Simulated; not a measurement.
# Se2H4, PBE: a self-consistent calculation at fixed positions

Program: an electronic-structure code (development build), plane waves with its own PAW datasets. The cell is a slab in vacuum. It was generated, and needn't be a real material.

## Input

Lengths are in Å, energies in eV and positions fractional. Keys for the starting density, mixing and convergence are left out.

```yaml
crystal:
  lattice:
    - [4.258829, 0.0, 0.0]
    - [-0.107367, -5.912825, 0.0]
    - [0.0, 0.0, 11.634413]
  atoms:
    - { symbol: Se, position: [0.697668, 0.237435, 0.081842] }
    - { symbol: Se, position: [0.26774, 0.780869, 0.256215] }
    - { symbol: H, position: [0.170241, 0.456584, 0.107501] }
    - { symbol: H, position: [0.705, 0.942034, 0.246648] }
    - { symbol: H, position: [0.24327, 0.018084, 0.089145] }
    - { symbol: H, position: [0.699509, 0.472693, 0.289267] }
kpoints:
  mp_grid: { grid: [4, 3, 1], shift: [0.5, 0.5, 0.0] }
magnetization:
  spin_polarized: false
scf:
  occupations: { method: fermi_dirac }
  lower_state_search: "off"
hamiltonian:
  pseudopotentials: { kind: paw }
  xc: pbe
basis:
  ecutwfc: 420
```

## Result

- Free energy: -10993.5867 eV per cell, -1832.2644 eV per atom (its zero depends on the PAW datasets)
- Energy extrapolated to zero smearing: -10993.5559 eV per cell
- Valence electrons: 36
- k-points at the start of the run: 6
- Spin: not polarised

Electrons near each atom are the smooth valence density's integral over a sphere (radii in Å: Se 1.40, H 0.66). The spheres may overlap, only waves up to 11 Å⁻¹ are summed, and the values aren't ionic charges.

| Atom | Electrons |
|---|---|
| Se 1 | 14.50 |
| Se 2 | 14.53 |
| H 3 | 0.41 |
| H 4 | 0.44 |
| H 5 | 0.42 |
| H 6 | 0.40 |

Long-wave Fourier components of the smooth valence density, as the integral over the cell of the density times exp(-iG·r), in electrons:

| h k l | d, Å | Re | Im |
|---|---|---|---|
| 0 0 1 | 11.634 | 14.2 | -26.1 |
| 0 1 0 | 5.913 | 3.81 | -0.39 |
| 0 0 2 | 5.817 | -7.86 | -12.3 |
| 0 1 1 | 5.271 | 7.81 | -15.8 |
| 0 1 -1 | 5.271 | -5.63 | -9.60 |
| 1 0 0 | 4.258 | -5.70 | -0.58 |
| 0 1 2 | 4.147 | -13.8 | -20.2 |
| 0 1 -2 | 4.147 | 10.2 | -18.2 |
| 1 0 1 | 3.999 | -9.20 | 13.3 |
| 1 0 -1 | 3.999 | 2.92 | 6.00 |
| 0 0 3 | 3.878 | 1.73 | -0.17 |
| 1 -1 0 | 3.486 | -23.0 | -3.83 |
| 1 0 2 | 3.436 | 8.89 | 18.5 |
| 1 0 -2 | 3.436 | -9.18 | 13.0 |

This state isn't known to be the ground state.
